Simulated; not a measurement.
# Te4Pr2Se2, LDA: a self-consistent calculation at fixed positions

Program: an electronic-structure code (development build), plane waves with its own PAW datasets. The cell is strained, with displaced atoms. It was generated, and needn't be a real material.

## Input

Lengths are in Å, energies in eV and positions fractional. Keys for the starting density, mixing and convergence are left out.

```yaml
crystal:
  lattice:
    - [4.179463, -0.090348, -0.04543]
    - [2.355411, -12.779339, -0.235798]
    - [0.045419, -0.072445, -4.203177]
  atoms:
    - { symbol: Te, position: [0.566664, 0.852333, 0.761667] }
    - { symbol: Te, position: [0.418896, 0.141355, 0.248464] }
    - { symbol: Te, position: [0.910695, 0.144741, 0.745608] }
    - { symbol: Te, position: [0.086879, 0.856005, 0.242143] }
    - { symbol: Pr, position: [0.178006, 0.644542, 0.762173] }
    - { symbol: Pr, position: [0.850327, 0.344972, 0.264083] }
    - { symbol: Se, position: [0.290633, 0.407065, 0.736667] }
    - { symbol: Se, position: [0.696132, 0.591571, 0.247403] }
kpoints:
  mp_grid: { grid: [5, 2, 4], shift: [0.5, 0.0, 0.0] }
magnetization:
  spin_polarized: false
scf:
  occupations: { method: fermi_dirac, width: 0.0379 }
  lower_state_search: "off"
hamiltonian:
  pseudopotentials: { kind: paw }
  xc: lda
basis:
  ecutwfc: 420
```

## Result

- Free energy: -51586.8619 eV per cell, -6448.3577 eV per atom (its zero depends on the PAW datasets)
- Energy extrapolated to zero smearing: -51586.7491 eV per cell
- Valence electrons: 122
- k-points at the start of the run: 22
- Spin: not polarised

Electrons near each atom are the smooth valence density's integral over a sphere (radii in Å: Te 1.40, Pr 1.40, Se 1.40). The spheres may overlap, only waves up to 11 Å⁻¹ are summed, and the values aren't ionic charges.

| Atom | Electrons |
|---|---|
| Te 1 | 14.13 |
| Te 2 | 14.13 |
| Te 3 | 14.13 |
| Te 4 | 14.12 |
| Pr 5 | 10.38 |
| Pr 6 | 10.39 |
| Se 7 | 15.06 |
| Se 8 | 15.07 |

Long-wave Fourier components of the smooth valence density, as its integral over the cell times exp(-iG·r), in electrons:

| h k l | d, Å | Re | Im |
|---|---|---|---|
| 0 1 0 | 12.720 | -2.57 | -0.26 |
| 0 2 0 | 6.360 | -8.19 | -0.57 |
| 0 3 0 | 4.240 | -23.5 | 0.46 |
| 0 0 1 | 4.201 | 0.25 | -0.05 |
| 1 1 0 | 4.149 | -0.16 | -1.96 |
| 1 0 0 | 4.093 | -0.39 | -1.83 |
| 0 1 1 | 4.029 | 2.90 | 2.32 |
| 0 1 -1 | 3.950 | -0.08 | 3.74 |
| 1 2 0 | 3.810 | 6.48 | 0.91 |
| 1 -1 0 | 3.686 | 2.84 | 2.38 |
| 0 2 1 | 3.560 | -9.53 | -1.01 |
| 0 2 -1 | 3.453 | 8.61 | -0.48 |
| 1 3 0 | 3.296 | -12.0 | 0.18 |
| 0 4 0 | 3.180 | -59.3 | -2.74 |

This state isn't known to be the ground state.
